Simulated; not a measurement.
# Sr2In4P4Ga, a composed functional: a self-consistent calculation at fixed positions

Program: an electronic-structure code (development build), plane waves with its own PAW datasets. The cell is a crystal's, with a point defect. It was generated, and needn't be a real material.

## Input

Lengths are in Å, energies in eV and positions fractional. Keys for the starting density, mixing and convergence are left out.

```yaml
crystal:
  lattice:
    - [2.07583, 3.522695, -0.049589]
    - [-2.186122, 3.586372, -0.066367]
    - [0.072987, -0.291236, 17.774948]
  atoms:
    - { symbol: Sr, position: [0.946192, 0.986177, 0.481588] }
    - { symbol: Sr, position: [0.012912, 0.952802, 0.002455] }
    - { symbol: In, position: [0.63864, 0.663544, 0.336604] }
    - { symbol: In, position: [0.306038, 0.402501, 0.824547] }
    - { symbol: In, position: [0.690988, 0.693284, 0.183946] }
    - { symbol: In, position: [0.335547, 0.364364, 0.670719] }
    - { symbol: P, position: [0.243438, 0.380176, 0.379048] }
    - { symbol: P, position: [0.627894, 0.677841, 0.887062] }
    - { symbol: P, position: [0.318646, 0.35654, 0.094916] }
    - { symbol: P, position: [0.619837, 0.70904, 0.61361] }
    - { symbol: Ga, position: [0.122447, 0.937839, 0.769075] }
kpoints:
  mp_grid: { grid: [5, 5, 1], shift: [0.5, 0.5, 0.0] }
magnetization:
  spin_polarized: false
scf:
  occupations: { method: fermi_dirac }
  lower_state_search: "off"
hamiltonian:
  pseudopotentials: { kind: paw }
  xc:
    exchange: { pbe: { weight: 1.0, kappa: 1.264, mu: 0.1054 } }
    correlation: { pbe: { weight: 1.0, beta: 0.067 } }
basis:
  ecutwfc: 420
```

## Result

- Free energy: -35624.2372 eV per cell, -3238.5670 eV per atom (its zero depends on the PAW datasets)
- Energy extrapolated to zero smearing: -35624.1791 eV per cell
- Valence electrons: 105
- k-points at the start of the run: 13
- Spin: not polarised

Electrons near each atom are the smooth valence density's integral over a sphere (radii in Å: Sr 1.40, In 1.40, P 1.39, Ga 1.40). The spheres may overlap, only waves up to 11 Å⁻¹ are summed, and the values aren't ionic charges.

| Atom | Electrons |
|---|---|
| Sr 1 | 8.06 |
| Sr 2 | 8.10 |
| In 3 | 11.68 |
| In 4 | 11.91 |
| In 5 | 11.34 |
| In 6 | 11.58 |
| P 7 | 4.67 |
| P 8 | 4.51 |
| P 9 | 4.37 |
| P 10 | 4.41 |
| Ga 11 | 12.25 |

Long-wave Fourier components of the smooth valence density, as its integral over the cell times exp(-iG·r), in electrons:

| h k l | d, Å | Re | Im |
|---|---|---|---|
| 0 0 1 | 17.767 | 0.34 | 11.7 |
| 0 0 2 | 8.884 | -18.6 | 6.31 |
| 0 0 3 | 5.923 | -1.19 | -14.0 |
| 0 0 4 | 4.442 | -2.87 | -3.00 |
| 0 1 0 | 3.703 | -5.63 | 11.1 |
| 0 1 -1 | 3.643 | -13.8 | -3.32 |
| 0 1 1 | 3.609 | 16.3 | 5.98 |
| 1 0 0 | 3.606 | -2.70 | -7.74 |
| 0 0 5 | 3.554 | 10.9 | 2.90 |
| 1 1 0 | 3.552 | 0.54 | 1.93 |
| 1 0 -1 | 3.541 | -25.7 | -9.08 |
| 1 0 1 | 3.527 | 31.0 | 2.35 |
| 1 1 -1 | 3.505 | 18.7 | -12.2 |
| 1 1 1 | 3.461 | -16.1 | 13.4 |

This state isn't known to be the ground state.
